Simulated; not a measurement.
# O3Cu2Sr, r2SCAN: a self-consistent calculation at fixed positions

Program: an electronic-structure code (development build), plane waves with its own PAW datasets. The cell matches entry 4124613 of the Crystallography Open Database, at 0.986 times its volume per atom.

## Input

Lengths are in Å, energies in eV and positions fractional. Keys for the starting density, mixing and convergence are left out.

```yaml
crystal:
  lattice:
    - [1.95618471, 5.75361029, 0.0]
    - [1.95618471, -5.75361029, 0.0]
    - [0.0, 0.0, -3.47578191]
  atoms:
    - { symbol: O, position: [0.5, 0.5, 0.0] }
    - { symbol: Cu, position: [0.3342, 0.6658, 0.0] }
    - { symbol: Cu, position: [0.6658, 0.3342, 0.0] }
    - { symbol: O, position: [0.1699, 0.8301, 0.0] }
    - { symbol: O, position: [0.8301, 0.1699, 0.0] }
    - { symbol: Sr, position: [0.0, 0.0, 0.5] }
kpoints:
  mp_grid: { grid: [5, 5, 5], shift: [0.0, 0.0, 0.5] }
magnetization:
  spin_polarized: true
scf:
  occupations: { method: methfessel_paxton, width: 0.0881 }
hamiltonian:
  pseudopotentials: { kind: paw }
  xc: r2scan
basis:
  ecutwfc: 500
```

## Result

- Free energy: -18524.5953 eV per cell, -3087.4326 eV per atom (its zero depends on the PAW datasets)
- Energy extrapolated to zero smearing: -18524.5954 eV per cell
- Valence electrons: 66
- k-points at the start of the run: 27
- Spin: collinear
- Total spin moment of the cell: about 1.2 μB

Electrons near each atom are the smooth valence density's integral over a sphere (radii in Å: O 0.95, Cu 1.40, Sr 1.40). The spheres may overlap, only waves up to 11 Å⁻¹ are summed, and the values aren't ionic charges. The spin moments are the program's own, from other spheres that don't overlap.

| Atom | Electrons | Spin moment, μB |
|---|---|---|
| O 1 | 5.74 | 0.04 |
| Cu 2 | 19.21 | 0.41 |
| Cu 3 | 19.21 | 0.41 |
| O 4 | 5.71 | 0.17 |
| O 5 | 5.71 | 0.17 |
| Sr 6 | 8.15 | 0.00 |

Long-wave Fourier components of the smooth valence density, as its integral over the cell times exp(-iG·r), in electrons:

| h k l | d, Å | Re | Im |
|---|---|---|---|
| 1 -1 0 | 5.754 | -9.69 | 0.00 |
| 0 1 0 | 3.704 | -10.2 | 0.00 |
| 1 0 0 | 3.704 | -10.2 | 0.00 |
| 0 0 1 | 3.476 | 39.9 | 0.00 |
| 1 -1 1 | 2.975 | -18.9 | 0.00 |
| 1 -1 -1 | 2.975 | -18.9 | 0.00 |
| 2 -2 0 | 2.877 | -9.59 | 0.00 |
| 1 -2 0 | 2.739 | 19.1 | 0.00 |
| 2 -1 0 | 2.739 | 19.1 | 0.00 |
| 0 1 1 | 2.535 | -17.3 | 0.00 |
| 0 1 -1 | 2.535 | -17.3 | 0.00 |
| 1 0 1 | 2.535 | -17.3 | 0.00 |
| 1 0 -1 | 2.535 | -17.3 | 0.00 |
| 2 -2 1 | 2.216 | -15.2 | 0.00 |

This state isn't known to be the ground state.
